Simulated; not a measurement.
# O6TeBr2Ni, PBE +U: a self-consistent calculation at fixed positions

Program: an electronic-structure code (development build), plane waves with its own PAW datasets. The cell is a known structure type with other elements put in, then strained and with its atoms displaced. It was generated, and needn't be a real material.

## Input

Lengths are in Å, energies in eV and positions fractional. Keys for the starting density, mixing and convergence are left out.

```yaml
crystal:
  lattice:
    - [4.901248, 2.850579, 0.016064]
    - [4.913389, -2.871451, -0.024152]
    - [-3.278996, -0.025641, -4.600805]
  atoms:
    - { symbol: O, position: [0.24403, 0.246921, 0.253126] }
    - { symbol: O, position: [0.750429, 0.757702, 0.746749] }
    - { symbol: Te, position: [0.988304, 0.989968, 0.998046] }
    - { symbol: Br, position: [0.25919, 0.250485, 0.759727] }
    - { symbol: Br, position: [0.753476, 0.744739, 0.254344] }
    - { symbol: O, position: [0.749013, 0.23966, 0.749528] }
    - { symbol: O, position: [0.759154, 0.239099, 0.238887] }
    - { symbol: O, position: [0.236112, 0.762266, 0.23591] }
    - { symbol: O, position: [0.240196, 0.761537, 0.772538] }
    - { symbol: Ni, position: [0.996956, 0.006357, 0.505949] }
kpoints:
  mp_grid: { grid: [4, 4, 4], shift: [0.5, 0.5, 0.5] }
magnetization:
  spin_polarized: true
scf:
  occupations: { method: fermi_dirac }
hamiltonian:
  pseudopotentials: { kind: paw }
  xc: pbe
  hubbard:
    projectors: all-electron-ortho-atomic
    sites: [{ species: Ni, l: d, u_eff: 3.64 }]
    double_counting: amf
basis:
  ecutwfc: 420
```

## Result

- Free energy: -21773.8705 eV per cell, -2177.3871 eV per atom (its zero depends on the PAW datasets)
- Energy extrapolated to zero smearing: -21773.7444 eV per cell
- Valence electrons: 84
- k-points at the start of the run: 32
- Spin: collinear
- Total spin moment of the cell: about -2.3 μB

Electrons near each atom are the smooth valence density's integral over a sphere (radii in Å: O 0.95, Te 1.40, Br 1.40, Ni 1.38). The spheres may overlap, only waves up to 11 Å⁻¹ are summed, and the values aren't ionic charges. The spin moments are the program's own, from other spheres that don't overlap.

| Atom | Electrons | Spin moment, μB |
|---|---|---|
| O 1 | 5.37 | -0.70 |
| O 2 | 5.52 | -0.35 |
| Te 3 | 15.44 | 0.01 |
| Br 4 | 6.12 | -0.18 |
| Br 5 | 6.13 | -0.16 |
| O 6 | 5.55 | -0.06 |
| O 7 | 5.63 | -0.03 |
| O 8 | 5.65 | -0.05 |
| O 9 | 5.59 | -0.05 |
| Ni 10 | 18.75 | -0.30 |

Eigenvalues of the Hubbard occupation matrices (spin up; spin down):

- Ni 10 3d: 0.46 0.64 0.96 0.96 0.99; 0.65 0.72 0.98 0.98 0.99

Long-wave Fourier components of the smooth valence density, as its integral over the cell times exp(-iG·r), in electrons:

| h k l | d, Å | Re | Im |
|---|---|---|---|
| 0 1 0 | 4.679 | 29.4 | 0.17 |
| 1 0 0 | 4.628 | 28.7 | 1.23 |
| 1 1 -1 | 4.625 | -0.99 | 1.32 |
| 0 0 1 | 4.603 | -2.12 | 0.72 |
| 1 0 -1 | 4.038 | -1.64 | -0.40 |
| 0 1 -1 | 4.002 | -1.71 | 0.84 |
| 1 1 0 | 3.998 | 28.0 | 1.79 |
| 1 -1 0 | 2.861 | 18.4 | 0.39 |
| 0 1 1 | 2.848 | -7.60 | 2.30 |
| 1 2 -1 | 2.845 | -7.75 | 2.60 |
| 2 1 -1 | 2.835 | -7.78 | 1.02 |
| 1 1 -2 | 2.825 | 18.1 | 1.83 |
| 1 0 1 | 2.812 | -7.79 | -0.64 |
| 1 -1 -1 | 2.445 | -5.67 | -1.32 |

This state isn't known to be the ground state.
